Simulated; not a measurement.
# TbSe, r2SCAN: a self-consistent calculation at fixed positions

Program: an electronic-structure code (development build), plane waves with its own PAW datasets. The cell matches entry 9008739 of the Crystallography Open Database, at 0.988 times its volume per atom.

## Input

Lengths are in Å, energies in eV and positions fractional. Keys for the starting density, mixing and convergence are left out.

```yaml
crystal:
  lattice:
    - [0.0, 2.859244, 2.859244]
    - [2.859244, 0.0, 2.859244]
    - [2.859244, 2.859244, 0.0]
  atoms:
    - { symbol: Tb, position: [0.0, 0.0, 0.0] }
    - { symbol: Se, position: [0.5, 0.5, 0.5] }
kpoints:
  mp_grid: { grid: [5, 5, 5], shift: [0.0, 0.0, 0.0] }
magnetization:
  spin_polarized: false
scf:
  occupations: { method: fermi_dirac, width: 0.036 }
  lower_state_search: "off"
hamiltonian:
  pseudopotentials: { kind: paw }
  xc: r2scan
basis:
  ecutwfc: 500
```

## Result

- Free energy: -15432.8239 eV per cell, -7716.4119 eV per atom (its zero depends on the PAW datasets)
- Energy extrapolated to zero smearing: -15432.7795 eV per cell
- Valence electrons: 35
- k-points at the start of the run: 10
- Spin: not polarised

Electrons near each atom are the smooth valence density's integral over a sphere (radii in Å: Tb 1.40, Se 1.40). The spheres may overlap, only waves up to 11 Å⁻¹ are summed, and the values aren't ionic charges.

| Atom | Electrons |
|---|---|
| Tb 1 | 16.89 |
| Se 2 | 15.31 |

Long-wave Fourier components of the smooth valence density, as its integral over the cell times exp(-iG·r), in electrons:

| h k l | d, Å | Re | Im |
|---|---|---|---|
| 0 1 0 | 3.302 | 0.86 | 0.00 |
| 1 0 0 | 3.302 | 0.86 | 0.00 |
| 1 1 1 | 3.302 | 0.86 | 0.00 |
| 0 0 1 | 3.302 | 0.86 | 0.00 |
| 0 1 1 | 2.859 | 21.8 | 0.00 |
| 1 0 1 | 2.859 | 21.8 | 0.00 |
| 1 1 0 | 2.859 | 21.8 | 0.00 |
| 1 2 1 | 2.022 | 15.7 | 0.00 |
| 2 1 1 | 2.022 | 15.7 | 0.00 |
| 0 1 -1 | 2.022 | 15.7 | 0.00 |
| 1 0 -1 | 2.022 | 15.7 | 0.00 |
| 1 1 2 | 2.022 | 15.7 | 0.00 |
| 1 -1 0 | 2.022 | 15.7 | 0.00 |
| 0 2 1 | 1.724 | -0.39 | 0.00 |

A later search on this cell and these settings reached a state 487 meV per atom lower, so the state above isn't the ground state.
